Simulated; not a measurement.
# Pt3SiAu, HSE06: a self-consistent calculation at fixed positions

Program: an electronic-structure code (development build), plane waves with its own PAW datasets. The cell is a known structure type with other elements put in, at an estimated volume. It was generated, and needn't be a real material.

## Input

Lengths are in Å, energies in eV and positions fractional. Keys for the starting density, mixing and convergence are left out.

```yaml
crystal:
  lattice:
    - [3.982699, 0.0, 0.0]
    - [0.0, 3.982699, 0.0]
    - [0.0, 0.0, 5.039527]
  atoms:
    - { symbol: Pt, position: [0.5, 0.5, 0.1059] }
    - { symbol: Si, position: [0.5, 0.5, 0.662] }
    - { symbol: Pt, position: [0.0, 0.5, 0.5] }
    - { symbol: Pt, position: [0.5, 0.0, 0.5] }
    - { symbol: Au, position: [0.0, 0.0, 0.0] }
kpoints:
  mp_grid: { grid: [3, 3, 3], shift: [0, 0, 0] }
magnetization:
  spin_polarized: false
scf:
  occupations: { method: fermi_dirac, width: 0.0333 }
hamiltonian:
  pseudopotentials: { kind: paw }
  xc: hse06
basis:
  ecutwfc: 420
```

## Result

The hybrid ran on the mesh above. Its free energy and density were then corrected to a 5×5×4 mesh, by adding the change that a PBE run showed between the two meshes.

- Free energy: -51364.1659 eV per cell, -10272.8332 eV per atom (its zero depends on the PAW datasets)
- Valence electrons: 77
- k-points at the start of the run: 6
- Spin: not polarised

Electrons near each atom are the smooth valence density's integral over a sphere (radii in Å: Pt 1.40, Si 1.40, Au 1.40). The spheres may overlap, only waves up to 11 Å⁻¹ are summed, and the values aren't ionic charges.

| Atom | Electrons |
|---|---|
| Pt 1 | 17.15 |
| Si 2 | 5.52 |
| Pt 3 | 17.41 |
| Pt 4 | 17.41 |
| Au 5 | 17.69 |

Long-wave Fourier components of the smooth valence density, as its integral over the cell times exp(-iG·r), in electrons:

| h k l | d, Å | Re | Im |
|---|---|---|---|
| 0 0 1 | 5.040 | -3.52 | -6.99 |
| 0 1 0 | 3.983 | -0.98 | 0.00 |
| 1 0 0 | 3.983 | -0.98 | 0.00 |
| 0 1 1 | 3.125 | 3.85 | 5.90 |
| 0 1 -1 | 3.125 | 3.85 | -5.90 |
| 1 0 1 | 3.125 | 3.85 | 5.90 |
| 1 0 -1 | 3.125 | 3.85 | -5.90 |
| 1 1 0 | 2.816 | 1.72 | 0.00 |
| 1 -1 0 | 2.816 | 1.72 | 0.00 |
| 0 0 2 | 2.520 | 29.8 | -9.45 |
| 1 1 1 | 2.458 | 33.6 | -5.00 |
| 1 1 -1 | 2.458 | 33.6 | 5.00 |
| 1 -1 1 | 2.458 | 33.6 | -5.00 |
| 1 -1 -1 | 2.458 | 33.6 | 5.00 |

This state isn't known to be the ground state.
